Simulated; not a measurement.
# Sb4Th2, r2SCAN0: a self-consistent calculation at fixed positions

Program: an electronic-structure code (development build), plane waves with its own PAW datasets. The cell is strained, with displaced atoms. It was generated, and needn't be a real material.

## Input

Lengths are in Å, energies in eV and positions fractional. Keys for the starting density, mixing and convergence are left out.

```yaml
crystal:
  lattice:
    - [4.296968, -0.00326, -0.010005]
    - [-0.00326, 4.504208, 0.006719]
    - [-0.021082, 0.014158, 9.254541]
  atoms:
    - { symbol: Sb, position: [0.019045, 0.994241, 0.009758] }
    - { symbol: Sb, position: [0.514549, 0.487956, 0.97511] }
    - { symbol: Th, position: [0.954724, 0.542185, 0.274388] }
    - { symbol: Th, position: [0.524868, 0.04506, 0.73305] }
    - { symbol: Sb, position: [0.976862, 0.514315, 0.640388] }
    - { symbol: Sb, position: [0.545834, 0.976155, 0.347778] }
kpoints:
  mp_grid: { grid: [3, 3, 1], shift: [0, 0, 0] }
magnetization:
  spin_polarized: false
scf:
  occupations: { method: gaussian, width: 0.2269 }
hamiltonian:
  pseudopotentials: { kind: paw }
  xc: r2scan0
basis:
  ecutwfc: 500
```

## Result

The hybrid ran on the mesh above. Its free energy and density were then corrected to a 4×4×2 mesh, by adding the change that an r2SCAN run showed between the two meshes.

- Free energy: -52483.1266 eV per cell, -8747.1878 eV per atom (its zero depends on the PAW datasets)
- Valence electrons: 84
- k-points at the start of the run: 5
- Spin: not polarised

Electrons near each atom are the smooth valence density's integral over a sphere (radii in Å: Sb 1.40, Th 1.40). The spheres may overlap, only waves up to 11 Å⁻¹ are summed, and the values aren't ionic charges.

| Atom | Electrons |
|---|---|
| Sb 1 | 13.14 |
| Sb 2 | 13.17 |
| Th 3 | 8.49 |
| Th 4 | 8.45 |
| Sb 5 | 13.28 |
| Sb 6 | 13.38 |

Long-wave Fourier components of the smooth valence density, as its integral over the cell times exp(-iG·r), in electrons:

| h k l | d, Å | Re | Im |
|---|---|---|---|
| 0 0 1 | 9.254 | 8.07 | 0.76 |
| 0 0 2 | 4.627 | 2.82 | 2.36 |
| 0 1 0 | 4.504 | -0.09 | 2.24 |
| 1 0 0 | 4.297 | 0.12 | 7.48 |
| 0 1 1 | 4.055 | 5.20 | -10.3 |
| 0 1 -1 | 4.045 | -2.93 | 6.18 |
| 1 0 -1 | 3.904 | -2.83 | -6.71 |
| 1 0 1 | 3.890 | 0.80 | -0.10 |
| 0 1 2 | 3.232 | -1.83 | 11.2 |
| 0 1 -2 | 3.223 | -0.21 | -12.9 |
| 1 0 -2 | 3.156 | 3.56 | 16.2 |
| 1 0 2 | 3.142 | 0.01 | -22.6 |
| 1 -1 0 | 3.111 | -6.36 | -3.82 |
| 1 1 0 | 3.107 | -7.49 | 1.49 |

This state isn't known to be the ground state.
